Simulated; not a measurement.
# NS2Cl5Sb, PBE: a self-consistent calculation at fixed positions

Program: an electronic-structure code (development build), plane waves with its own PAW datasets. The cell is a crystal's, with a point defect. It was generated, and needn't be a real material.

## Input

Lengths are in Å, energies in eV and positions fractional. Keys for the starting density, mixing and convergence are left out.

```yaml
crystal:
  lattice:
    - [0.067831, 0.035389, 6.953249]
    - [4.743103, -3.990146, 3.501271]
    - [4.677109, 3.992288, -3.412054]
  atoms:
    - { symbol: "N", position: [0.008489, 0.491745, 0.511477] }
    - { symbol: S, position: [0.188259, 0.3187, 0.69531] }
    - { symbol: S, position: [0.823009, 0.685499, 0.323864] }
    - { symbol: Cl, position: [0.293641, 0.70909, 0.293413] }
    - { symbol: Sb, position: [0.001236, 0.998407, 0.005089] }
    - { symbol: Cl, position: [0.244521, 0.175925, 0.176089] }
    - { symbol: Cl, position: [0.235204, 0.817098, 0.818317] }
    - { symbol: Cl, position: [0.763959, 0.169908, 0.176007] }
    - { symbol: Cl, position: [0.764278, 0.817349, 0.82667] }
kpoints:
  mp_grid: { grid: [4, 3, 3], shift: [0.0, 0.0, 0.5] }
magnetization:
  spin_polarized: true
scf:
  occupations: { method: fermi_dirac, width: 0.0317 }
hamiltonian:
  pseudopotentials: { kind: paw }
  xc: pbe
total_charge: 2
basis:
  ecutwfc: 420
```

## Result

- Free energy: -14074.3477 eV per cell, -1563.8164 eV per atom (its zero depends on the PAW datasets)
- Energy extrapolated to zero smearing: -14074.3322 eV per cell
- Valence electrons: 65
- k-points at the start of the run: 19
- Spin: collinear
- Total spin moment of the cell: about -0.9 μB

Electrons near each atom are the smooth valence density's integral over a sphere (radii in Å: N 1.02, S 1.32, Cl 1.28, Sb 1.40). The spheres may overlap, only waves up to 11 Å⁻¹ are summed, and the values aren't ionic charges. The spin moments are the program's own, from other spheres that don't overlap.

| Atom | Electrons | Spin moment, μB |
|---|---|---|
| N 1 | 5.44 | 0.01 |
| S 2 | 5.94 | -0.02 |
| S 3 | 5.60 | -0.04 |
| Cl 4 | 6.10 | -0.15 |
| Sb 5 | 13.14 | 0.00 |
| Cl 6 | 6.06 | -0.09 |
| Cl 7 | 6.06 | -0.09 |
| Cl 8 | 6.12 | -0.04 |
| Cl 9 | 6.06 | -0.11 |

Long-wave Fourier components of the smooth valence density, as its integral over the cell times exp(-iG·r), in electrons:

| h k l | d, Å | Re | Im |
|---|---|---|---|
| 0 0 1 | 6.106 | 13.3 | -5.60 |
| 0 1 0 | 6.104 | 13.1 | 6.10 |
| 1 1 0 | 5.646 | 5.20 | 0.89 |
| 1 0 -1 | 5.543 | 5.22 | -0.06 |
| 1 0 0 | 5.279 | 20.0 | -5.91 |
| 1 1 -1 | 5.226 | 19.4 | 6.21 |
| 0 1 1 | 4.709 | 15.8 | -1.44 |
| 0 1 -1 | 4.009 | 24.2 | -1.17 |
| 1 1 1 | 3.540 | 13.7 | -4.43 |
| 1 2 0 | 3.524 | 14.1 | 4.67 |
| 1 -1 -1 | 3.489 | 13.9 | -3.78 |
| 2 1 -1 | 3.476 | 6.87 | 0.09 |
| 1 0 -2 | 3.474 | 13.7 | 5.26 |
| 1 0 1 | 3.281 | 6.84 | 1.98 |

This state isn't known to be the ground state.
